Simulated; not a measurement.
# N8Hg4Ge2, PBEsol: a self-consistent calculation at fixed positions

Program: an electronic-structure code (development build), plane waves with its own PAW datasets. The cell is a crystal's, with a point defect. It was generated, and needn't be a real material.

## Input

Lengths are in Å, energies in eV and positions fractional. Keys for the starting density, mixing and convergence are left out.

```yaml
crystal:
  lattice:
    - [-3.315128, 5.335298, 0.010965]
    - [3.310261, 0.008852, 5.783931]
    - [3.330946, 5.345155, -0.003725]
  atoms:
    - { symbol: "N", position: [0.288079, 0.085583, 0.156368] }
    - { symbol: "N", position: [0.778517, 0.067742, 0.244273] }
    - { symbol: "N", position: [0.230249, 0.400979, 0.796241] }
    - { symbol: "N", position: [0.158598, 0.418062, 0.304619] }
    - { symbol: "N", position: [0.710669, 0.908415, 0.837642] }
    - { symbol: "N", position: [0.206822, 0.917605, 0.780925] }
    - { symbol: Hg, position: [0.758517, 0.560562, 0.209787] }
    - { symbol: "N", position: [0.838212, 0.594152, 0.707897] }
    - { symbol: Ge, position: [0.124251, 0.250042, 0.109378] }
    - { symbol: Ge, position: [0.888792, 0.775627, 0.850412] }
    - { symbol: Hg, position: [0.434665, 0.249664, 0.452594] }
    - { symbol: Hg, position: [0.805006, 0.259691, 0.797724] }
    - { symbol: "N", position: [0.562022, 0.764235, 0.544615] }
    - { symbol: Hg, position: [0.232365, 0.773653, 0.183637] }
kpoints:
  mp_grid: { grid: [4, 3, 4], shift: [0.0, 0.0, 0.5] }
magnetization:
  spin_polarized: false
scf:
  occupations: { method: methfessel_paxton, width: 0.2928 }
  lower_state_search: "off"
hamiltonian:
  pseudopotentials: { kind: paw }
  xc: pbesol
basis:
  ecutwfc: 420
```

## Result

- Free energy: -66175.9504 eV per cell, -4726.8536 eV per atom (its zero depends on the PAW datasets)
- Energy extrapolated to zero smearing: -66175.9533 eV per cell
- Valence electrons: 148
- k-points at the start of the run: 24
- Spin: not polarised

Electrons near each atom are the smooth valence density's integral over a sphere (radii in Å: N 1.02, Hg 1.40, Ge 1.40). The spheres may overlap, only waves up to 11 Å⁻¹ are summed, and the values aren't ionic charges.

| Atom | Electrons |
|---|---|
| N 1 | 4.87 |
| N 2 | 4.52 |
| N 3 | 4.70 |
| N 4 | 4.62 |
| N 5 | 4.90 |
| N 6 | 4.74 |
| Hg 7 | 19.76 |
| N 8 | 4.76 |
| Ge 9 | 14.85 |
| Ge 10 | 16.02 |
| Hg 11 | 19.29 |
| Hg 12 | 18.58 |
| N 13 | 4.08 |
| Hg 14 | 18.78 |

Long-wave Fourier components of the smooth valence density, as its integral over the cell times exp(-iG·r), in electrons:

| h k l | d, Å | Re | Im |
|---|---|---|---|
| 0 1 0 | 5.791 | -7.81 | -8.56 |
| 1 0 1 | 5.340 | 1.25 | 12.4 |
| 0 0 1 | 5.084 | 16.4 | -12.6 |
| 1 0 0 | 5.076 | 11.7 | 5.73 |
| 0 1 1 | 5.072 | 7.64 | 22.3 |
| 1 -1 0 | 5.058 | 1.10 | -22.0 |
| 1 1 1 | 3.929 | -8.04 | -10.9 |
| 1 -1 1 | 3.923 | -13.2 | 4.94 |
| 1 -1 -1 | 3.323 | 6.45 | 8.88 |
| 0 1 -1 | 3.192 | 1.13 | 2.09 |
| 1 1 0 | 3.192 | -8.56 | -3.85 |
| 0 2 1 | 3.183 | -20.2 | -6.26 |
| 1 -2 0 | 3.178 | -19.6 | 10.3 |
| 1 0 2 | 3.033 | -40.1 | -19.3 |

This state isn't known to be the ground state.
